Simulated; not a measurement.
# F6TiRb2K, PBE: a self-consistent calculation at fixed positions

Program: an electronic-structure code (development build), plane waves with its own PAW datasets. The cell is strained, with displaced atoms. It was generated, and needn't be a real material.

## Input

Lengths are in Å, energies in eV and positions fractional. Keys for the starting density, mixing and convergence are left out.

```yaml
crystal:
  lattice:
    - [-0.09654, 4.618192, 4.547534]
    - [4.637319, -0.0642, 4.515194]
    - [4.580894, 4.529427, -0.007775]
  atoms:
    - { symbol: F, position: [0.790134, 0.188201, 0.244528] }
    - { symbol: F, position: [0.25658, 0.779502, 0.178098] }
    - { symbol: F, position: [0.219935, 0.742753, 0.772745] }
    - { symbol: F, position: [0.795826, 0.234362, 0.763195] }
    - { symbol: F, position: [0.227877, 0.214911, 0.813748] }
    - { symbol: F, position: [0.817841, 0.76756, 0.219636] }
    - { symbol: Ti, position: [0.997713, 0.011641, 0.985633] }
    - { symbol: Rb, position: [0.282562, 0.243892, 0.277414] }
    - { symbol: Rb, position: [0.739562, 0.739398, 0.782514] }
    - { symbol: K, position: [0.483984, 0.54825, 0.513653] }
kpoints:
  mp_grid: { grid: [4, 4, 4], shift: [0.0, 0.5, 0.0] }
magnetization:
  spin_polarized: false
scf:
  occupations: { method: fermi_dirac }
  lower_state_search: "off"
hamiltonian:
  pseudopotentials: { kind: paw }
  xc: pbe
basis:
  ecutwfc: 420
```

## Result

- Free energy: -15435.1214 eV per cell, -1543.5121 eV per atom (its zero depends on the PAW datasets)
- Energy extrapolated to zero smearing: -15434.9919 eV per cell
- Valence electrons: 81
- k-points at the start of the run: 32
- Spin: not polarised

Electrons near each atom are the smooth valence density's integral over a sphere (radii in Å: F 0.96, Ti 1.40, Rb 1.40, K 1.40). The spheres may overlap, only waves up to 11 Å⁻¹ are summed, and the values aren't ionic charges.

| Atom | Electrons |
|---|---|
| F 1 | 6.68 |
| F 2 | 6.69 |
| F 3 | 6.70 |
| F 4 | 6.71 |
| F 5 | 6.70 |
| F 6 | 6.72 |
| Ti 7 | 11.29 |
| Rb 8 | 7.43 |
| Rb 9 | 7.44 |
| K 10 | 7.99 |

Long-wave Fourier components of the smooth valence density, as the integral over the cell of the density times exp(-iG·r), in electrons:

| h k l | d, Å | Re | Im |
|---|---|---|---|
| 1 0 0 | 5.393 | 8.95 | -1.41 |
| 0 1 0 | 5.342 | 8.88 | 2.00 |
| 0 0 1 | 5.258 | 11.2 | 1.58 |
| 1 1 1 | 5.246 | 10.2 | 1.50 |
| 0 1 1 | 4.655 | 16.3 | -1.58 |
| 1 0 1 | 4.604 | 17.4 | -0.37 |
| 1 1 0 | 4.535 | 17.3 | -0.94 |
| 1 -1 0 | 3.329 | 11.8 | 3.44 |
| 1 0 -1 | 3.263 | 12.1 | -2.31 |
| 2 1 1 | 3.239 | 12.3 | 3.55 |
| 1 2 1 | 3.235 | 11.0 | -7.83 |
| 0 1 -1 | 3.223 | 12.2 | 3.60 |
| 1 1 2 | 3.221 | 10.5 | -10.4 |
| 1 -1 -1 | 2.832 | 3.03 | -1.61 |

This state isn't known to be the ground state.
